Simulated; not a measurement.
# Sr7F16, r2SCAN: a self-consistent calculation at fixed positions

Program: an electronic-structure code (development build), plane waves with its own PAW datasets. The cell is a crystal's, with a point defect. It was generated, and needn't be a real material.

## Input

Lengths are in Å, energies in eV and positions fractional. Keys for the starting density, mixing and convergence are left out.

```yaml
crystal:
  lattice:
    - [0.0, 5.77942231, 5.77942231]
    - [5.77942231, 0.0, 5.77942231]
    - [5.77942231, 5.77942231, 0.0]
  atoms:
    - { symbol: Sr, position: [0.0, 0.0, 0.5] }
    - { symbol: Sr, position: [0.0, 0.5, 0.0] }
    - { symbol: Sr, position: [0.0, 0.5, 0.5] }
    - { symbol: Sr, position: [0.5, 0.0, 0.0] }
    - { symbol: Sr, position: [0.5, 0.0, 0.5] }
    - { symbol: Sr, position: [0.5, 0.5, 0.0] }
    - { symbol: Sr, position: [0.5, 0.5, 0.5] }
    - { symbol: F, position: [0.125, 0.125, 0.125], spin: 0.125 }
    - { symbol: F, position: [0.125, 0.125, 0.625], spin: 0.125 }
    - { symbol: F, position: [0.125, 0.625, 0.125], spin: 0.125 }
    - { symbol: F, position: [0.125, 0.625, 0.625] }
    - { symbol: F, position: [0.625, 0.125, 0.125], spin: 0.125 }
    - { symbol: F, position: [0.625, 0.125, 0.625] }
    - { symbol: F, position: [0.625, 0.625, 0.125] }
    - { symbol: F, position: [0.625, 0.625, 0.625] }
    - { symbol: F, position: [0.375, 0.375, 0.375] }
    - { symbol: F, position: [0.375, 0.375, 0.875] }
    - { symbol: F, position: [0.375, 0.875, 0.375] }
    - { symbol: F, position: [0.375, 0.875, 0.875], spin: 0.125 }
    - { symbol: F, position: [0.875, 0.375, 0.375] }
    - { symbol: F, position: [0.875, 0.375, 0.875], spin: 0.125 }
    - { symbol: F, position: [0.875, 0.875, 0.375], spin: 0.125 }
    - { symbol: F, position: [0.875, 0.875, 0.875], spin: 0.125 }
kpoints:
  mp_grid: { grid: [3, 3, 3], shift: [0.0, 0.0, 0.0] }
magnetization:
  spin_polarized: true
scf:
  occupations: { method: fermi_dirac }
hamiltonian:
  pseudopotentials: { kind: paw }
  xc: r2scan
basis:
  ecutwfc: 500
total_charge: -1
```

## Result

- Free energy: -37880.0750 eV per cell, -1646.9598 eV per atom (its zero depends on the PAW datasets)
- Energy extrapolated to zero smearing: -37879.9318 eV per cell
- Valence electrons: 183
- k-points at the start of the run: 4
- Spin: collinear
- Total spin moment of the cell: about 0.9 μB

Electrons near each atom are the smooth valence density's integral over a sphere (radii in Å: Sr 1.40, F 0.96). The spheres may overlap, only waves up to 11 Å⁻¹ are summed, and the values aren't ionic charges. The spin moments are the program's own, from other spheres that don't overlap.

| Atom | Electrons | Spin moment, μB |
|---|---|---|
| Sr 1 | 8.05 | 0.00 |
| Sr 2 | 8.05 | 0.00 |
| Sr 3 | 8.05 | 0.00 |
| Sr 4 | 8.05 | 0.00 |
| Sr 5 | 8.05 | 0.00 |
| Sr 6 | 8.05 | 0.00 |
| Sr 7 | 8.06 | 0.00 |
| F 8 | 6.69 | 0.11 |
| F 9 | 6.69 | 0.11 |
| F 10 | 6.69 | 0.11 |
| F 11 | 6.76 | 0.01 |
| F 12 | 6.69 | 0.11 |
| F 13 | 6.76 | 0.01 |
| F 14 | 6.76 | 0.01 |
| F 15 | 6.76 | 0.01 |
| F 16 | 6.76 | 0.01 |
| F 17 | 6.76 | 0.01 |
| F 18 | 6.76 | 0.01 |
| F 19 | 6.69 | 0.11 |
| F 20 | 6.76 | 0.01 |
| F 21 | 6.69 | 0.11 |
| F 22 | 6.69 | 0.11 |
| F 23 | 6.69 | 0.11 |

Long-wave Fourier components of the smooth valence density, as its integral over the cell times exp(-iG·r), in electrons:

| h k l | d, Å | Re | Im |
|---|---|---|---|
| 0 1 0 | 6.673 | -7.90 | 0.00 |
| 1 0 0 | 6.673 | -7.90 | 0.00 |
| 0 0 1 | 6.673 | -7.90 | 0.00 |
| 1 1 1 | 6.673 | -7.90 | 0.00 |
| 0 1 1 | 5.779 | -7.51 | 0.00 |
| 1 0 1 | 5.779 | -7.51 | 0.00 |
| 1 1 0 | 5.779 | -7.51 | 0.00 |
| 0 1 -1 | 4.087 | -6.18 | 0.00 |
| 1 0 -1 | 4.087 | -6.18 | 0.00 |
| 1 1 2 | 4.087 | -6.18 | 0.00 |
| 1 2 1 | 4.087 | -6.18 | 0.00 |
| 1 -1 0 | 4.087 | -6.18 | 0.00 |
| 2 1 1 | 4.087 | -6.18 | 0.00 |
| 0 1 2 | 3.485 | -5.39 | 0.00 |

This state isn't known to be the ground state.
